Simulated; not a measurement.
# LaO6MoBa2, a composed functional: a self-consistent calculation at fixed positions

Program: an electronic-structure code (development build), plane waves with its own PAW datasets. The cell is a known structure type with other elements put in, then strained and with its atoms displaced. It was generated, and needn't be a real material.

## Input

Lengths are in Å, energies in eV and positions fractional. Keys for the starting density, mixing and convergence are left out.

```yaml
crystal:
  lattice:
    - [0.009237, 4.200528, 4.208685]
    - [4.211384, 0.003149, 4.214774]
    - [4.207338, 4.202571, 0.007195]
  atoms:
    - { symbol: La, position: [0.988289, 0.988146, 0.012715] }
    - { symbol: O, position: [0.746997, 0.270919, 0.240825] }
    - { symbol: O, position: [0.262887, 0.743746, 0.268641] }
    - { symbol: O, position: [0.28413, 0.736901, 0.734782] }
    - { symbol: O, position: [0.711262, 0.25493, 0.751833] }
    - { symbol: O, position: [0.27898, 0.258695, 0.737535] }
    - { symbol: O, position: [0.724957, 0.758217, 0.25662] }
    - { symbol: Mo, position: [0.514715, 0.506031, 0.473154] }
    - { symbol: Ba, position: [0.229159, 0.281422, 0.250543] }
    - { symbol: Ba, position: [0.749874, 0.739477, 0.76201] }
kpoints:
  mp_grid: { grid: [4, 4, 4], shift: [0.0, 0.5, 0.0] }
magnetization:
  spin_polarized: false
scf:
  occupations: { method: fermi_dirac }
  lower_state_search: "off"
hamiltonian:
  pseudopotentials: { kind: paw }
  xc: { exchange: slater, correlation: pbe }
basis:
  ecutwfc: 420
```

## Result

- Free energy: -25535.1908 eV per cell, -2553.5191 eV per atom (its zero depends on the PAW datasets)
- Energy extrapolated to zero smearing: -25535.1293 eV per cell
- Valence electrons: 81
- k-points at the start of the run: 32
- Spin: not polarised

Electrons near each atom are the smooth valence density's integral over a sphere (radii in Å: La 1.40, O 0.95, Mo 1.40, Ba 1.40). The spheres may overlap, only waves up to 11 Å⁻¹ are summed, and the values aren't ionic charges.

| Atom | Electrons |
|---|---|
| La 1 | 8.87 |
| O 2 | 5.67 |
| O 3 | 5.67 |
| O 4 | 5.61 |
| O 5 | 5.62 |
| O 6 | 5.58 |
| O 7 | 5.72 |
| Mo 8 | 13.34 |
| Ba 9 | 7.34 |
| Ba 10 | 7.34 |

Long-wave Fourier components of the smooth valence density, as its integral over the cell times exp(-iG·r), in electrons:

| h k l | d, Å | Re | Im |
|---|---|---|---|
| 1 1 1 | 4.862 | -6.25 | 0.11 |
| 0 1 0 | 4.857 | -6.60 | 1.04 |
| 0 0 1 | 4.851 | -4.21 | -2.22 |
| 1 0 0 | 4.848 | -7.40 | 1.50 |
| 1 1 0 | 4.208 | 15.6 | -0.05 |
| 0 1 1 | 4.205 | 15.8 | 0.87 |
| 1 0 1 | 4.200 | 15.9 | 0.08 |
| 1 2 1 | 2.979 | 9.24 | 1.64 |
| 1 1 2 | 2.973 | 9.35 | 0.81 |
| 2 1 1 | 2.973 | 9.99 | -1.27 |
| 0 1 -1 | 2.972 | 9.01 | -1.94 |
| 1 0 -1 | 2.970 | 9.20 | 2.49 |
| 1 -1 0 | 2.970 | 9.37 | 0.78 |
| 2 2 1 | 2.540 | -3.91 | 0.74 |

This state isn't known to be the ground state.
